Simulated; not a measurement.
# Al2HgS4, PBE: a self-consistent calculation at fixed positions

Program: an electronic-structure code (development build), plane waves with its own PAW datasets. The cell is strained, with displaced atoms. It was generated, and needn't be a real material.

## Input

Lengths are in Å, energies in eV and positions fractional. Keys for the starting density, mixing and convergence are left out.

```yaml
crystal:
  lattice:
    - [0.047467, 5.503459, -0.057415]
    - [5.350401, 0.047467, -0.00613]
    - [2.704664, 2.829133, -5.18918]
  atoms:
    - { symbol: Al, position: [0.495, 0.491796, 0.985529] }
    - { symbol: Hg, position: [0.001928, 0.987877, 0.010454] }
    - { symbol: Al, position: [0.774638, 0.264613, 0.491814] }
    - { symbol: S, position: [0.394091, 0.416403, 0.725162] }
    - { symbol: S, position: [0.556702, 0.104149, 0.312214] }
    - { symbol: S, position: [0.871681, 0.847854, 0.749164] }
    - { symbol: S, position: [0.130328, 0.601564, 0.273656] }
kpoints:
  mp_grid: { grid: [4, 4, 4], shift: [0.0, 0.0, 0.0] }
magnetization:
  spin_polarized: false
scf:
  occupations: { method: fermi_dirac, width: 0.0589 }
  lower_state_search: "off"
hamiltonian:
  pseudopotentials: { kind: paw }
  xc: pbe
basis:
  ecutwfc: 420
```

## Result

- Free energy: -18501.8717 eV per cell, -2643.1245 eV per atom (its zero depends on the PAW datasets)
- Energy extrapolated to zero smearing: -18501.8717 eV per cell
- Valence electrons: 50
- k-points at the start of the run: 36
- Spin: not polarised

Electrons near each atom are the smooth valence density's integral over a sphere (radii in Å: Al 1.40, Hg 1.40, S 1.32). The spheres may overlap, only waves up to 11 Å⁻¹ are summed, and the values aren't ionic charges.

| Atom | Electrons |
|---|---|
| Al 1 | 2.41 |
| Hg 2 | 18.68 |
| Al 3 | 2.38 |
| S 4 | 5.46 |
| S 5 | 5.32 |
| S 6 | 5.43 |
| S 7 | 5.54 |

Long-wave Fourier components of the smooth valence density, as its integral over the cell times exp(-iG·r), in electrons:

| h k l | d, Å | Re | Im |
|---|---|---|---|
| 0 0 1 | 5.157 | 13.5 | -0.71 |
| 1 0 1 | 4.897 | 14.1 | -2.12 |
| 1 0 0 | 4.813 | 13.5 | -0.01 |
| 0 1 1 | 4.753 | 13.3 | 1.38 |
| 0 1 0 | 4.745 | 13.3 | 1.09 |
| 1 1 1 | 3.869 | 14.8 | 0.93 |
| 1 -1 0 | 3.803 | 14.7 | -1.70 |
| 1 1 2 | 3.119 | 13.1 | -12.0 |
| 1 -1 1 | 3.079 | 14.4 | 8.94 |
| 1 1 0 | 3.071 | 12.4 | 11.2 |
| 1 -1 -1 | 3.042 | 14.8 | -10.6 |
| 1 0 2 | 2.943 | 11.5 | -1.32 |
| 0 1 2 | 2.895 | 13.2 | -0.82 |
| 0 1 -1 | 2.889 | 12.3 | 3.03 |

This state isn't known to be the ground state.
